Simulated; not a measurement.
# O7Sc2B2, r2SCAN: a self-consistent calculation at fixed positions

Program: an electronic-structure code (development build), plane waves with its own PAW datasets. The cell is a slab in vacuum. It was generated, and needn't be a real material.

## Input

Lengths are in Å, energies in eV and positions fractional. Keys for the starting density, mixing and convergence are left out.

```yaml
crystal:
  lattice:
    - [5.133615, 0.0, 0.0]
    - [0.669332, -4.539941, 0.0]
    - [0.0, 0.0, 14.825913]
  atoms:
    - { symbol: O, position: [0.382801, 0.82075, 0.039028] }
    - { symbol: O, position: [0.735022, 0.395338, 0.223278] }
    - { symbol: O, position: [0.312138, 0.446559, 0.320176] }
    - { symbol: O, position: [0.966076, 0.914353, 0.131782] }
    - { symbol: O, position: [0.003756, 0.458804, 0.016278] }
    - { symbol: O, position: [0.301194, 0.342944, 0.141509] }
    - { symbol: O, position: [0.420961, 0.888207, 0.211807] }
    - { symbol: Sc, position: [0.096998, 0.144178, 0.234734] }
    - { symbol: Sc, position: [0.62572, 0.061639, 0.107855] }
    - { symbol: B, position: [0.155402, 0.63036, 0.080285] }
    - { symbol: B, position: [0.536263, 0.583494, 0.274376] }
kpoints:
  mp_grid: { grid: [4, 4, 1], shift: [0.0, 0.5, 0.0] }
magnetization:
  spin_polarized: false
scf:
  occupations: { method: fermi_dirac }
  lower_state_search: "off"
hamiltonian:
  pseudopotentials: { kind: paw }
  xc: r2scan
basis:
  ecutwfc: 500
```

## Result

- Free energy: -8577.3385 eV per cell, -779.7580 eV per atom (its zero depends on the PAW datasets)
- Energy extrapolated to zero smearing: -8577.1885 eV per cell
- Valence electrons: 70
- k-points at the start of the run: 8
- Spin: not polarised

Electrons near each atom are the smooth valence density's integral over a sphere (radii in Å: O 0.95, Sc 1.40, B 1.15). The spheres may overlap, only waves up to 11 Å⁻¹ are summed, and the values aren't ionic charges.

| Atom | Electrons |
|---|---|
| O 1 | 5.56 |
| O 2 | 5.82 |
| O 3 | 5.62 |
| O 4 | 5.85 |
| O 5 | 5.49 |
| O 6 | 5.71 |
| O 7 | 5.76 |
| Sc 8 | 10.11 |
| Sc 9 | 10.25 |
| B 10 | 3.37 |
| B 11 | 3.48 |

Long-wave Fourier components of the smooth valence density, as its integral over the cell times exp(-iG·r), in electrons:

| h k l | d, Å | Re | Im |
|---|---|---|---|
| 0 0 1 | 14.826 | 30.7 | -49.4 |
| 0 0 2 | 7.413 | -13.7 | -28.0 |
| 1 0 0 | 5.079 | -2.36 | -10.4 |
| 0 0 3 | 4.942 | -6.41 | -0.41 |
| 1 0 1 | 4.805 | -6.14 | 2.18 |
| 1 0 -1 | 4.805 | 8.29 | -4.22 |
| 0 1 0 | 4.540 | 3.13 | -7.05 |
| 0 1 1 | 4.341 | -2.27 | -2.20 |
| 0 1 -1 | 4.341 | 14.8 | 5.24 |
| 1 0 2 | 4.190 | 4.43 | 3.18 |
| 1 0 -2 | 4.190 | -0.14 | 1.66 |
| 0 1 2 | 3.872 | -2.45 | -3.54 |
| 0 1 -2 | 3.872 | -0.62 | 22.9 |
| 0 0 4 | 3.707 | 4.30 | -3.05 |

This state isn't known to be the ground state.
